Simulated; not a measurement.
# Ge3Ni2Tb2, PBE: a self-consistent calculation at fixed positions

Program: an electronic-structure code (development build), plane waves with its own PAW datasets. The cell is a crystal's, with a point defect. It was generated, and needn't be a real material.

## Input

Lengths are in Å, energies in eV and positions fractional. Keys for the starting density, mixing and convergence are left out.

```yaml
crystal:
  lattice:
    - [4.053261, -0.000126, 0.031395]
    - [2.026882, -8.47189, -0.152166]
    - [-0.030808, -0.082729, -4.041971]
  atoms:
    - { symbol: Ge, position: [0.553162, 0.909154, 0.247222] }
    - { symbol: Ge, position: [0.742597, 0.508785, 0.754428] }
    - { symbol: Ge, position: [0.262347, 0.501196, 0.244423] }
    - { symbol: Ni, position: [0.305685, 0.369606, 0.777967] }
    - { symbol: Ni, position: [0.694646, 0.625944, 0.22664] }
    - { symbol: Tb, position: [0.090109, 0.794103, 0.741248] }
    - { symbol: Tb, position: [0.905917, 0.206348, 0.263628] }
kpoints:
  mp_grid: { grid: [5, 2, 5], shift: [0.5, 0.0, 0.0] }
magnetization:
  spin_polarized: false
scf:
  occupations: { method: fermi_dirac }
  lower_state_search: "off"
hamiltonian:
  pseudopotentials: { kind: paw }
  xc: pbe
basis:
  ecutwfc: 420
```

## Result

- Free energy: -44445.0457 eV per cell, -6349.2922 eV per atom (its zero depends on the PAW datasets)
- Energy extrapolated to zero smearing: -44444.2027 eV per cell
- Valence electrons: 116
- k-points at the start of the run: 26
- Spin: not polarised

Electrons near each atom are the smooth valence density's integral over a sphere (radii in Å: Ge 1.40, Ni 1.38, Tb 1.40). The spheres may overlap, only waves up to 11 Å⁻¹ are summed, and the values aren't ionic charges.

| Atom | Electrons |
|---|---|
| Ge 1 | 12.90 |
| Ge 2 | 13.36 |
| Ge 3 | 13.36 |
| Ni 4 | 17.92 |
| Ni 5 | 18.21 |
| Tb 6 | 16.90 |
| Tb 7 | 16.81 |

Long-wave Fourier components of the smooth valence density, as its integral over the cell times exp(-iG·r), in electrons:

| h k l | d, Å | Re | Im |
|---|---|---|---|
| 0 1 0 | 8.467 | -29.7 | 7.67 |
| 0 2 0 | 4.233 | 1.62 | 9.10 |
| 0 0 1 | 4.039 | 3.88 | -11.3 |
| 1 1 0 | 3.942 | -2.56 | -2.55 |
| 1 0 0 | 3.941 | 0.87 | 3.95 |
| 0 1 1 | 3.704 | -3.53 | -8.57 |
| 0 1 -1 | 3.590 | -5.28 | 8.74 |
| 1 2 0 | 3.293 | 9.05 | -6.64 |
| 1 -1 0 | 3.291 | 13.9 | 7.48 |
| 0 2 1 | 2.983 | -27.3 | -4.17 |
| 0 2 -1 | 2.865 | 30.3 | 5.36 |
| 1 0 -1 | 2.856 | -24.1 | -9.78 |
| 1 1 -1 | 2.829 | 18.3 | -7.07 |
| 0 3 0 | 2.822 | -16.3 | 11.8 |

This state isn't known to be the ground state.
